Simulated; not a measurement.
# Sr2H2Br2, a composed functional: a self-consistent calculation at fixed positions

Program: an electronic-structure code (development build), plane waves with its own PAW datasets. The cell is strained, with displaced atoms. It was generated, and needn't be a real material.

## Input

Lengths are in Å, energies in eV and positions fractional. Keys for the starting density, mixing and convergence are left out.

```yaml
crystal:
  lattice:
    - [4.115259, -0.001483, 0.039382]
    - [-0.001483, 4.247019, -0.072757]
    - [0.067489, -0.124682, 7.326702]
  atoms:
    - { symbol: Sr, position: [0.004547, 0.502798, 0.151481] }
    - { symbol: Sr, position: [0.499078, 0.010864, 0.844462] }
    - { symbol: H, position: [0.003198, 0.999769, 0.00021] }
    - { symbol: H, position: [0.503742, 0.500584, 0.993482] }
    - { symbol: Br, position: [0.000246, 0.49955, 0.688405] }
    - { symbol: Br, position: [0.501934, 0.000287, 0.321964] }
kpoints:
  mp_grid: { grid: [3, 3, 2], shift: [0, 0, 0] }
magnetization:
  spin_polarized: false
scf:
  occupations: { method: fermi_dirac }
hamiltonian:
  pseudopotentials: { kind: paw }
  xc:
    exchange: pbe
    correlation: pbe
    exx: { coeff: 0.241, omega: 0.326 }
basis:
  ecutwfc: 420
```

## Result

The hybrid ran on the mesh above. Its free energy and density were then corrected to a 5×4×3 mesh, by adding the change that a PBE run showed between the two meshes.

- Free energy: -12703.4907 eV per cell, -2117.2485 eV per atom (its zero depends on the PAW datasets)
- Valence electrons: 36
- k-points at the start of the run: 10
- Spin: not polarised

Electrons near each atom are the smooth valence density's integral over a sphere (radii in Å: Sr 1.40, H 0.66, Br 1.40). The spheres may overlap, only waves up to 11 Å⁻¹ are summed, and the values aren't ionic charges.

| Atom | Electrons |
|---|---|
| Sr 1 | 8.04 |
| Sr 2 | 8.05 |
| H 3 | 0.70 |
| H 4 | 0.70 |
| Br 5 | 6.15 |
| Br 6 | 6.14 |

Long-wave Fourier components of the smooth valence density, as the integral over the cell of the density times exp(-iG·r), in electrons:

| h k l | d, Å | Re | Im |
|---|---|---|---|
| 0 0 1 | 7.322 | 6.69 | 0.33 |
| 0 1 0 | 4.245 | -0.01 | -0.34 |
| 1 0 0 | 4.115 | 0.00 | -0.17 |
| 0 1 -1 | 3.728 | -0.79 | -2.19 |
| 0 0 2 | 3.661 | -7.31 | 0.32 |
| 0 1 1 | 3.619 | 0.05 | 1.91 |
| 1 0 1 | 3.616 | 0.29 | -2.28 |
| 1 0 -1 | 3.559 | 0.40 | 2.04 |
| 1 -1 0 | 2.955 | -13.0 | -0.27 |
| 1 1 0 | 2.954 | -13.0 | 0.49 |
| 0 1 -2 | 2.821 | -0.30 | -11.7 |
| 1 -1 1 | 2.776 | -0.93 | -0.29 |
| 1 0 2 | 2.761 | -0.15 | -11.5 |
| 1 1 -1 | 2.749 | -1.21 | 0.30 |

This state isn't known to be the ground state.
